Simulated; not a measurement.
# O6NiTaSr2, a composed functional: a self-consistent calculation at fixed positions

Program: an electronic-structure code (development build), plane waves with its own PAW datasets. The cell is a known structure type with other elements put in, at an estimated volume. It was generated, and needn't be a real material.

## Input

Lengths are in Å, energies in eV and positions fractional. Keys for the starting density, mixing and convergence are left out.

```yaml
crystal:
  lattice:
    - [0.0, 5.51883565, 0.0]
    - [5.51883565, 0.0, 0.0]
    - [2.75941832, 2.75941832, -3.92602675]
  atoms:
    - { symbol: O, position: [0.2426, 0.2426, 0.5148] }
    - { symbol: O, position: [0.7574, 0.7574, 0.4852] }
    - { symbol: Ni, position: [0.5, 0.5, 0.0] }
    - { symbol: Ta, position: [0.0, 0.0, 0.0] }
    - { symbol: Sr, position: [0.75, 0.25, 0.5] }
    - { symbol: Sr, position: [0.25, 0.75, 0.5] }
    - { symbol: O, position: [0.2187, 0.2689, 0.0] }
    - { symbol: O, position: [0.2689, 0.7813, 0.0] }
    - { symbol: O, position: [0.7813, 0.7311, 0.0] }
    - { symbol: O, position: [0.7311, 0.2187, 0.0] }
kpoints:
  mp_grid: { grid: [4, 4, 5], shift: [0.0, 0.0, 0.0] }
magnetization:
  spin_polarized: false
scf:
  occupations: { method: cold, width: 0.1374 }
  lower_state_search: "off"
hamiltonian:
  pseudopotentials: { kind: paw }
  xc: { exchange: slater, correlation: lda }
basis:
  ecutwfc: 420
```

## Result

- Free energy: -25686.1189 eV per cell, -2568.6119 eV per atom (its zero depends on the PAW datasets)
- Energy extrapolated to zero smearing: -25686.1160 eV per cell
- Valence electrons: 87
- k-points at the start of the run: 42
- Spin: not polarised

Electrons near each atom are the smooth valence density's integral over a sphere (radii in Å: O 0.95, Ni 1.38, Ta 1.40, Sr 1.40). The spheres may overlap, only waves up to 11 Å⁻¹ are summed, and the values aren't ionic charges.

| Atom | Electrons |
|---|---|
| O 1 | 5.72 |
| O 2 | 5.72 |
| Ni 3 | 18.01 |
| Ta 4 | 12.71 |
| Sr 5 | 8.07 |
| Sr 6 | 8.07 |
| O 7 | 5.72 |
| O 8 | 5.72 |
| O 9 | 5.72 |
| O 10 | 5.72 |

Long-wave Fourier components of the smooth valence density, as its integral over the cell times exp(-iG·r), in electrons:

| h k l | d, Å | Re | Im |
|---|---|---|---|
| 0 1 0 | 4.515 | -5.04 | 0.00 |
| 0 1 1 | 4.515 | -5.04 | 0.00 |
| 1 0 0 | 4.515 | -5.04 | 0.00 |
| 1 0 1 | 4.515 | -5.04 | 0.00 |
| 0 0 1 | 3.926 | 21.4 | 0.00 |
| 1 1 1 | 3.902 | 20.8 | 0.00 |
| 1 -1 0 | 3.902 | 20.8 | 0.00 |
| 1 -1 -1 | 2.768 | 18.3 | 0.00 |
| 1 1 0 | 2.768 | 18.3 | 0.00 |
| 1 1 2 | 2.768 | 18.3 | 0.00 |
| 1 -1 1 | 2.768 | 18.3 | 0.00 |
| 0 2 1 | 2.759 | 19.5 | 0.00 |
| 2 0 1 | 2.759 | 19.5 | 0.00 |
| 0 1 2 | 2.365 | -7.56 | 0.00 |

This state isn't known to be the ground state.
